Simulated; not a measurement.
# Er2B6Mo2, a composed functional: a self-consistent calculation at fixed positions

Program: an electronic-structure code (development build), plane waves with its own PAW datasets. The cell is strained, with displaced atoms. It was generated, and needn't be a real material.

## Input

Lengths are in Å, energies in eV and positions fractional. Keys for the starting density, mixing and convergence are left out.

```yaml
crystal:
  lattice:
    - [6.562924, 0.115118, -0.166799]
    - [0.053427, 3.309981, -0.16404]
    - [-1.178581, -0.293545, 5.531679]
  atoms:
    - { symbol: Er, position: [0.294183, 0.266225, 0.805304] }
    - { symbol: Er, position: [0.692235, 0.721037, 0.17929] }
    - { symbol: B, position: [0.993149, 0.215286, 0.435259] }
    - { symbol: B, position: [0.98821, 0.759689, 0.575316] }
    - { symbol: Mo, position: [0.771305, 0.214471, 0.681469] }
    - { symbol: Mo, position: [0.228651, 0.771198, 0.324247] }
    - { symbol: B, position: [0.004513, 0.280685, 0.073796] }
    - { symbol: B, position: [0.003192, 0.754545, 0.923037] }
    - { symbol: B, position: [0.495359, 0.273566, 0.425449] }
    - { symbol: B, position: [0.525527, 0.721529, 0.567297] }
kpoints:
  mp_grid: { grid: [3, 6, 4], shift: [0.0, 0.5, 0.0] }
magnetization:
  spin_polarized: false
scf:
  occupations: { method: fermi_dirac }
  lower_state_search: "off"
hamiltonian:
  pseudopotentials: { kind: paw }
  xc: { exchange: slater, correlation: lyp }
basis:
  ecutwfc: 420
```

## Result

- Free energy: -34012.3719 eV per cell, -3401.2372 eV per atom (its zero depends on the PAW datasets)
- Energy extrapolated to zero smearing: -34011.8455 eV per cell
- Valence electrons: 90
- k-points at the start of the run: 36
- Spin: not polarised

Electrons near each atom are the smooth valence density's integral over a sphere (radii in Å: Er 1.40, B 1.15, Mo 1.40). The spheres may overlap, only waves up to 11 Å⁻¹ are summed, and the values aren't ionic charges.

| Atom | Electrons |
|---|---|
| Er 1 | 20.23 |
| Er 2 | 20.21 |
| B 3 | 3.12 |
| B 4 | 3.17 |
| Mo 5 | 13.10 |
| Mo 6 | 12.91 |
| B 7 | 2.96 |
| B 8 | 3.00 |
| B 9 | 3.26 |
| B 10 | 3.27 |

Long-wave Fourier components of the smooth valence density, as its integral over the cell times exp(-iG·r), in electrons:

| h k l | d, Å | Re | Im |
|---|---|---|---|
| 1 0 0 | 6.384 | -4.10 | -0.03 |
| 0 0 1 | 5.480 | 0.20 | 0.98 |
| 1 0 -1 | 4.735 | -14.1 | -0.35 |
| 1 0 1 | 3.751 | 10.2 | 2.33 |
| 0 1 0 | 3.296 | -1.66 | 0.00 |
| 2 0 0 | 3.192 | -31.1 | -2.28 |
| 2 0 -1 | 3.086 | 14.7 | 0.36 |
| 0 1 -1 | 2.956 | -39.0 | -0.74 |
| 1 1 0 | 2.942 | -10.2 | -1.35 |
| 1 -1 0 | 2.916 | 14.8 | 0.64 |
| 1 1 -1 | 2.832 | -3.45 | -0.22 |
| 1 0 -2 | 2.760 | -23.1 | 0.56 |
| 0 0 2 | 2.740 | -23.2 | -1.59 |
| 0 1 1 | 2.710 | 31.1 | 2.42 |

This state isn't known to be the ground state.
